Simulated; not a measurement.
# NiO3La, PBE +U: a self-consistent calculation at fixed positions

Program: an electronic-structure code (development build), plane waves with its own PAW datasets. The cell is a known structure type with other elements put in, at an estimated volume. It was generated, and needn't be a real material.

## Input

Lengths are in Å, energies in eV and positions fractional. Keys for the starting density, mixing and convergence are left out.

```yaml
crystal:
  lattice:
    - [3.85587793, 0.0, 0.0]
    - [0.0, 3.85587793, 0.0]
    - [0.0, 0.0, 3.85587793]
  atoms:
    - { symbol: Ni, position: [0.0, 0.0, 0.0], spin: 3.0 }
    - { symbol: O, position: [0.5, 0.0, 0.0] }
    - { symbol: O, position: [0.0, 0.5, 0.0] }
    - { symbol: O, position: [0.0, 0.0, 0.5] }
    - { symbol: La, position: [0.5, 0.5, 0.5] }
kpoints:
  mp_grid: { grid: [5, 5, 5], shift: [0.5, 0.5, 0.5] }
magnetization:
  spin_polarized: true
scf:
  occupations: { method: fermi_dirac, width: 0.0648 }
hamiltonian:
  pseudopotentials: { kind: paw }
  xc: pbe
  hubbard:
    projectors: all-electron-ortho-atomic
    sites: [{ species: Ni, l: d, u_eff: 5.51 }]
basis:
  ecutwfc: 420
```

## Result

- Free energy: -13793.1800 eV per cell, -2758.6360 eV per atom (its zero depends on the PAW datasets)
- Energy extrapolated to zero smearing: -13793.1739 eV per cell
- Valence electrons: 47
- k-points at the start of the run: 10
- Spin: collinear
- Total spin moment of the cell: about 1.0 μB

Electrons near each atom are the smooth valence density's integral over a sphere (radii in Å: Ni 1.38, O 0.95, La 1.40). The spheres may overlap, only waves up to 11 Å⁻¹ are summed, and the values aren't ionic charges. The spin moments are the program's own, from other spheres that don't overlap.

| Atom | Electrons | Spin moment, μB |
|---|---|---|
| Ni 1 | 18.60 | 1.25 |
| O 2 | 5.68 | -0.10 |
| O 3 | 5.68 | -0.10 |
| O 4 | 5.68 | -0.10 |
| La 5 | 8.04 | 0.01 |

Eigenvalues of the Hubbard occupation matrices (spin up; spin down):

- Ni 1 3d: 0.87 0.87 1.00 1.00 1.00; 0.23 0.23 0.99 0.99 0.99

Long-wave Fourier components of the smooth valence density, as its integral over the cell times exp(-iG·r), in electrons:

| h k l | d, Å | Re | Im |
|---|---|---|---|
| 0 0 1 | 3.856 | 14.2 | 0.00 |
| 0 1 0 | 3.856 | 14.2 | 0.00 |
| 1 0 0 | 3.856 | 14.2 | 0.00 |
| 0 1 1 | 2.727 | 11.9 | 0.00 |
| 0 1 -1 | 2.727 | 11.9 | 0.00 |
| 1 0 1 | 2.727 | 11.9 | 0.00 |
| 1 0 -1 | 2.727 | 11.9 | 0.00 |
| 1 1 0 | 2.727 | 11.9 | 0.00 |
| 1 -1 0 | 2.727 | 11.9 | 0.00 |
| 1 1 1 | 2.226 | -1.14 | 0.00 |
| 1 1 -1 | 2.226 | -1.14 | 0.00 |
| 1 -1 1 | 2.226 | -1.14 | 0.00 |
| 1 -1 -1 | 2.226 | -1.14 | 0.00 |
| 0 0 2 | 1.928 | 19.8 | 0.00 |

This state isn't known to be the ground state.
